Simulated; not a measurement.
# CdI2SeEu, r2SCAN +U: a self-consistent calculation at fixed positions

Program: an electronic-structure code (development build), plane waves with its own PAW datasets. The cell is a stack of two films. It was generated, and needn't be a real material.

## Input

Lengths are in Å, energies in eV and positions fractional. Keys for the starting density, mixing and convergence are left out.

```yaml
crystal:
  lattice:
    - [4.529868, -0.065684, -0.000606]
    - [2.321816, -3.899942, 0.013344]
    - [-0.001483, -0.038572, 10.811871]
  atoms:
    - { symbol: Cd, position: [0.21549, 0.232842, 0.324193] }
    - { symbol: I, position: [0.543262, 0.583686, 0.490778] }
    - { symbol: I, position: [0.922884, 0.88521, 0.164456] }
    - { symbol: Se, position: [0.648797, 0.727543, 0.922471] }
    - { symbol: Eu, position: [0.022581, 0.003712, 0.753791] }
kpoints:
  mp_grid: { grid: [5, 5, 2], shift: [0.0, 0.0, 0.0] }
magnetization:
  spin_polarized: true
scf:
  occupations: { method: fermi_dirac }
hamiltonian:
  pseudopotentials: { kind: paw }
  xc: r2scan
  hubbard:
    projectors: all-electron-ortho-atomic
    sites: [{ species: Eu, l: f, u_eff: 3.22 }]
basis:
  ecutwfc: 500
```

## Result

- Free energy: -37586.7255 eV per cell, -7517.3451 eV per atom (its zero depends on the PAW datasets)
- Energy extrapolated to zero smearing: -37586.7122 eV per cell
- Valence electrons: 87
- k-points at the start of the run: 26
- Spin: collinear
- Total spin moment of the cell: about 7.0 μB

Electrons near each atom are the smooth valence density's integral over a sphere (radii in Å: Cd 1.40, I 1.40, Se 1.40, Eu 1.40). The spheres may overlap, only waves up to 11 Å⁻¹ are summed, and the values aren't ionic charges. The spin moments are the program's own, from other spheres that don't overlap.

| Atom | Electrons | Spin moment, μB |
|---|---|---|
| Cd 1 | 18.48 | 0.00 |
| I 2 | 15.11 | -0.01 |
| I 3 | 15.01 | 0.00 |
| Se 4 | 14.93 | -0.10 |
| Eu 5 | 14.77 | 6.93 |

Eigenvalues of the Hubbard occupation matrices (spin up; spin down):

- Eu 5 4f: 0.99 0.99 0.99 0.99 1.00 1.00 1.00; 0.00 0.00 0.00 0.00 0.00 0.00 0.00

Long-wave Fourier components of the smooth valence density, as its integral over the cell times exp(-iG·r), in electrons:

| h k l | d, Å | Re | Im |
|---|---|---|---|
| 0 0 1 | 10.812 | -2.27 | -8.78 |
| 0 0 2 | 5.406 | -8.72 | 15.6 |
| 1 1 0 | 3.958 | 0.95 | -13.3 |
| 0 1 0 | 3.866 | 10.2 | 11.0 |
| 1 0 0 | 3.859 | 6.40 | 2.36 |
| 1 1 1 | 3.721 | 3.50 | 24.4 |
| 1 1 -1 | 3.713 | -18.0 | -7.18 |
| 0 1 1 | 3.648 | 0.78 | 17.5 |
| 1 0 -1 | 3.639 | 20.2 | 18.2 |
| 0 1 -1 | 3.632 | 24.4 | 13.3 |
| 1 0 1 | 3.630 | -2.40 | 11.4 |
| 0 0 3 | 3.604 | -8.00 | 1.14 |
| 1 1 2 | 3.199 | 18.6 | -31.8 |
| 1 1 -2 | 3.189 | -21.0 | 7.05 |

This state isn't known to be the ground state.
